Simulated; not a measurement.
# Li2La2Ti2S8, PBE +U: a self-consistent calculation at fixed positions

Program: an electronic-structure code (development build), plane waves with its own PAW datasets. The cell is a known structure type with other elements put in, then strained and with its atoms displaced. It was generated, and needn't be a real material.

## Input

Lengths are in Å, energies in eV and positions fractional. Keys for the starting density, mixing and convergence are left out.

```yaml
crystal:
  lattice:
    - [4.323417, 0.011836, 0.017239]
    - [0.011836, 4.301776, -0.00308]
    - [0.055224, -0.009866, 13.85142]
  atoms:
    - { symbol: Li, position: [0.997727, 0.995846, 0.002022], spin: 0.0 }
    - { symbol: Li, position: [0.500751, 0.512537, 0.998742], spin: 0.0 }
    - { symbol: La, position: [0.023103, 0.478132, 0.379421], spin: 0.0 }
    - { symbol: La, position: [0.469724, 0.007774, 0.618253], spin: 0.0 }
    - { symbol: Ti, position: [0.996536, 0.489891, 0.79011], spin: 1.0 }
    - { symbol: Ti, position: [0.505928, 0.006385, 0.20376], spin: 1.0 }
    - { symbol: S, position: [0.97732, 0.016704, 0.764104], spin: 0.0 }
    - { symbol: S, position: [0.507761, 0.49883, 0.76117], spin: 0.0 }
    - { symbol: S, position: [0.47547, 0.494156, 0.24128], spin: 0.0 }
    - { symbol: S, position: [0.976001, 0.982664, 0.238029], spin: 0.0 }
    - { symbol: S, position: [0.989645, 0.512601, 0.579797], spin: 0.0 }
    - { symbol: S, position: [0.513766, 0.98453, 0.423402], spin: 0.0 }
    - { symbol: S, position: [0.965307, 0.509884, 0.938487], spin: 0.0 }
    - { symbol: S, position: [0.516582, 0.996527, 0.057432], spin: 0.0 }
kpoints:
  mp_grid: { grid: [4, 4, 2], shift: [0.5, 0.5, 0.5] }
magnetization:
  spin_polarized: true
scf:
  occupations: { method: fermi_dirac }
  lower_state_search: "off"
hamiltonian:
  pseudopotentials: { kind: paw }
  xc: pbe
  hubbard: { projectors: atomic, sites: [{ species: Ti, l: d, u_eff: 2.72 }] }
basis:
  ecutwfc: 420
```

## Result

- Free energy: -25137.1474 eV per cell, -1795.5105 eV per atom (its zero depends on the PAW datasets)
- Energy extrapolated to zero smearing: -25137.1442 eV per cell
- Valence electrons: 100
- k-points at the start of the run: 16
- Spin: collinear, with every site's spin moment under 0.01 μB

Electrons near each atom are the smooth valence density's integral over a sphere (radii in Å: Li 1.40, La 1.40, Ti 1.40, S 1.32). The spheres may overlap, only waves up to 11 Å⁻¹ are summed, and the values aren't ionic charges.

| Atom | Electrons |
|---|---|
| Li 1 | 3.21 |
| Li 2 | 3.25 |
| La 3 | 8.23 |
| La 4 | 8.22 |
| Ti 5 | 12.10 |
| Ti 6 | 12.05 |
| S 7 | 5.73 |
| S 8 | 5.69 |
| S 9 | 5.70 |
| S 10 | 5.70 |
| S 11 | 5.39 |
| S 12 | 5.40 |
| S 13 | 5.67 |
| S 14 | 5.70 |

Long-wave Fourier components of the smooth valence density, as its integral over the cell times exp(-iG·r), in electrons:

| h k l | d, Å | Re | Im |
|---|---|---|---|
| 0 0 1 | 13.851 | -0.92 | 0.24 |
| 0 0 2 | 6.926 | -18.9 | -0.32 |
| 0 0 3 | 4.617 | -1.31 | -0.38 |
| 1 0 0 | 4.323 | -0.05 | 1.17 |
| 0 1 0 | 4.302 | 0.00 | -1.03 |
| 1 0 1 | 4.136 | -0.78 | 17.9 |
| 1 0 -1 | 4.118 | 0.37 | -13.0 |
| 0 1 -1 | 4.110 | -0.13 | 15.9 |
| 0 1 1 | 4.106 | 0.91 | -15.0 |
| 1 0 2 | 3.681 | -1.30 | 18.0 |
| 0 1 -2 | 3.657 | 0.30 | 20.0 |
| 1 0 -2 | 3.654 | -0.09 | -17.9 |
| 0 1 2 | 3.652 | 1.32 | -16.6 |
| 0 0 4 | 3.463 | 12.3 | 0.02 |

This state isn't known to be the ground state.
